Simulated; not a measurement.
# S2Ti2, PBEsol: a self-consistent calculation at fixed positions

Program: an electronic-structure code (development build), plane waves with its own PAW datasets. The cell is a known structure type with other elements put in, at an estimated volume. It was generated, and needn't be a real material.

## Input

Lengths are in Å, energies in eV and positions fractional. Keys for the starting density, mixing and convergence are left out.

```yaml
crystal:
  lattice:
    - [3.335907, 0.0, 0.0]
    - [-3.335908, 5.77797, 0.0]
    - [0.0, 0.0, 3.186538]
  atoms:
    - { symbol: S, position: [0.3333, 0.33335, 0.5] }
    - { symbol: S, position: [0.3333, 0.83335, 0.5] }
    - { symbol: Ti, position: [0.0, 0.0, 0.0], spin: 1.0 }
    - { symbol: Ti, position: [0.0, 0.5, 0.0], spin: 1.0 }
kpoints:
  mp_grid: { grid: [6, 3, 6], shift: [0.0, 0.0, 0.5] }
magnetization:
  spin_polarized: true
scf:
  occupations: { method: gaussian, width: 0.0948 }
hamiltonian:
  pseudopotentials: { kind: paw }
  xc: pbesol
basis:
  ecutwfc: 420
```

## Result

- Free energy: -6724.0282 eV per cell, -1681.0070 eV per atom (its zero depends on the PAW datasets)
- Energy extrapolated to zero smearing: -6724.0270 eV per cell
- Valence electrons: 36
- k-points at the start of the run: 30
- Spin: collinear, with every site's spin moment under 0.01 μB

Electrons near each atom are the smooth valence density's integral over a sphere (radii in Å: S 1.32, Ti 1.40). The spheres may overlap, only waves up to 11 Å⁻¹ are summed, and the values aren't ionic charges.

| Atom | Electrons |
|---|---|
| S 1 | 5.57 |
| S 2 | 5.57 |
| Ti 3 | 11.07 |
| Ti 4 | 11.07 |

Long-wave Fourier components of the smooth valence density, as its integral over the cell times exp(-iG·r), in electrons:

| h k l | d, Å | Re | Im |
|---|---|---|---|
| 0 0 1 | 3.187 | 9.59 | 0.00 |
| 0 2 0 | 2.889 | 11.6 | 4.14 |
| 1 -2 0 | 2.889 | 11.6 | 4.13 |
| 1 0 0 | 2.889 | 11.6 | -4.14 |
| 0 2 1 | 2.140 | 11.5 | -1.91 |
| 0 2 -1 | 2.140 | 11.5 | -1.91 |
| 1 -2 1 | 2.140 | 11.5 | -1.91 |
| 1 -2 -1 | 2.140 | 11.5 | -1.91 |
| 1 0 1 | 2.140 | 11.5 | 1.91 |
| 1 0 -1 | 2.140 | 11.5 | 1.91 |
| 1 -4 0 | 1.668 | 7.81 | 0.00 |
| 1 2 0 | 1.668 | 7.81 | 0.00 |
| 2 -2 0 | 1.668 | 7.81 | 0.00 |
| 0 0 2 | 1.593 | 7.02 | 0.00 |

This state isn't known to be the ground state.
